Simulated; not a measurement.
# C4Zr3, PBEsol: a self-consistent calculation at fixed positions

Program: an electronic-structure code (development build), plane waves with its own PAW datasets. The cell is a crystal's, with a point defect. It was generated, and needn't be a real material.

## Input

Lengths are in Å, energies in eV and positions fractional. Keys for the starting density, mixing and convergence are left out.

```yaml
crystal:
  lattice:
    - [-2.410107, 2.377943, 4.817408]
    - [2.360721, -2.36738, 4.787434]
    - [2.393321, 2.380568, -0.009706]
  atoms:
    - { symbol: C, position: [0.985609, 0.01858, 0.013236] }
    - { symbol: C, position: [0.958064, 0.527505, 0.481438] }
    - { symbol: C, position: [0.514064, 0.998922, 0.456543] }
    - { symbol: C, position: [0.51302, 0.480756, 0.980386] }
    - { symbol: Zr, position: [0.248652, 0.265988, 0.007483] }
    - { symbol: Zr, position: [0.752375, 0.240517, 0.532016] }
    - { symbol: Zr, position: [0.739295, 0.75001, 0.0059] }
kpoints:
  mp_grid: { grid: [3, 4, 5], shift: [0.0, 0.5, 0.0] }
magnetization:
  spin_polarized: false
scf:
  occupations: { method: fermi_dirac }
  lower_state_search: "off"
hamiltonian:
  pseudopotentials: { kind: paw }
  xc: pbesol
basis:
  ecutwfc: 420
```

## Result

- Free energy: -13369.5451 eV per cell, -1909.9350 eV per atom (its zero depends on the PAW datasets)
- Energy extrapolated to zero smearing: -13369.4860 eV per cell
- Valence electrons: 52
- k-points at the start of the run: 30
- Spin: not polarised

Electrons near each atom are the smooth valence density's integral over a sphere (radii in Å: C 1.06, Zr 1.40). The spheres may overlap, only waves up to 11 Å⁻¹ are summed, and the values aren't ionic charges.

| Atom | Electrons |
|---|---|
| C 1 | 3.47 |
| C 2 | 3.64 |
| C 3 | 3.63 |
| C 4 | 3.51 |
| Zr 5 | 10.01 |
| Zr 6 | 10.34 |
| Zr 7 | 10.26 |

Long-wave Fourier components of the smooth valence density, as its integral over the cell times exp(-iG·r), in electrons:

| h k l | d, Å | Re | Im |
|---|---|---|---|
| 1 0 0 | 5.534 | -0.53 | 11.2 |
| 0 1 0 | 5.488 | -0.33 | -9.43 |
| 1 1 0 | 4.802 | -8.65 | 0.62 |
| 0 0 1 | 3.376 | 6.69 | -0.18 |
| 1 -1 0 | 3.364 | 6.56 | 0.77 |
| 2 1 0 | 2.901 | 1.15 | 4.57 |
| 1 0 -1 | 2.892 | 0.66 | -5.78 |
| 1 2 0 | 2.881 | 2.05 | -6.33 |
| 0 1 1 | 2.877 | 0.29 | 3.78 |
| 0 1 -1 | 2.874 | -2.02 | 5.25 |
| 1 0 1 | 2.872 | -1.49 | -5.86 |
| 1 1 -1 | 2.769 | -7.56 | -2.55 |
| 2 0 0 | 2.767 | -7.95 | 0.11 |
| 1 1 1 | 2.754 | -7.57 | 2.42 |

This state isn't known to be the ground state.
